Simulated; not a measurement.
# Ni3S, HSE06: a self-consistent calculation at fixed positions

Program: an electronic-structure code (development build), plane waves with its own PAW datasets. The cell is a known structure type with other elements put in, at an estimated volume. It was generated, and needn't be a real material.

## Input

Lengths are in Å, energies in eV and positions fractional. Keys for the starting density, mixing and convergence are left out.

```yaml
crystal:
  lattice:
    - [3.80175, 0.0, 0.0]
    - [0.0, 3.80175, 0.0]
    - [0.0, 0.0, 3.80175]
  atoms:
    - { symbol: Ni, position: [0.0, 0.5, 0.5], spin: 2.0 }
    - { symbol: Ni, position: [0.5, 0.0, 0.5], spin: 2.0 }
    - { symbol: Ni, position: [0.5, 0.5, 0.0], spin: 2.0 }
    - { symbol: S, position: [0.0, 0.0, 0.0], spin: 0.0 }
kpoints:
  mp_grid: { grid: [5, 5, 5], shift: [0, 0, 0] }
magnetization:
  spin_polarized: true
scf:
  occupations: { method: fermi_dirac, width: 0.0435 }
hamiltonian:
  pseudopotentials: { kind: paw }
  xc: hse06
basis:
  ecutwfc: 420
```

## Result

- Free energy: -18416.1186 eV per cell, -4604.0296 eV per atom (its zero depends on the PAW datasets)
- Energy extrapolated to zero smearing: -18416.1176 eV per cell
- Valence electrons: 60
- k-points at the start of the run: 10
- Spin: collinear
- Total spin moment of the cell: about 2.9 μB

Electrons near each atom are the smooth valence density's integral over a sphere (radii in Å: Ni 1.38, S 1.32). The spheres may overlap, only waves up to 11 Å⁻¹ are summed, and the values aren't ionic charges. The spin moments are the program's own, from other spheres that don't overlap.

| Atom | Electrons | Spin moment, μB |
|---|---|---|
| Ni 1 | 17.43 | 0.96 |
| Ni 2 | 17.43 | 0.96 |
| Ni 3 | 17.43 | 0.96 |
| S 4 | 5.35 | 0.06 |

Long-wave Fourier components of the smooth valence density, as its integral over the cell times exp(-iG·r), in electrons:

| h k l | d, Å | Re | Im |
|---|---|---|---|
| 0 0 1 | 3.802 | -11.5 | 0.00 |
| 0 1 0 | 3.802 | -11.5 | 0.00 |
| 1 0 0 | 3.802 | -11.5 | 0.00 |
| 0 1 1 | 2.688 | -10.7 | 0.00 |
| 0 1 -1 | 2.688 | -10.6 | 0.00 |
| 1 0 1 | 2.688 | -10.7 | 0.00 |
| 1 0 -1 | 2.688 | -10.6 | 0.00 |
| 1 1 0 | 2.688 | -10.6 | 0.00 |
| 1 -1 0 | 2.688 | -10.7 | 0.00 |
| 1 1 1 | 2.195 | 35.0 | 0.00 |
| 1 1 -1 | 2.195 | 35.2 | 0.00 |
| 1 -1 1 | 2.195 | 35.0 | 0.00 |
| 1 -1 -1 | 2.195 | 35.0 | 0.00 |
| 0 0 2 | 1.901 | 30.9 | 0.00 |

This state isn't known to be the ground state.
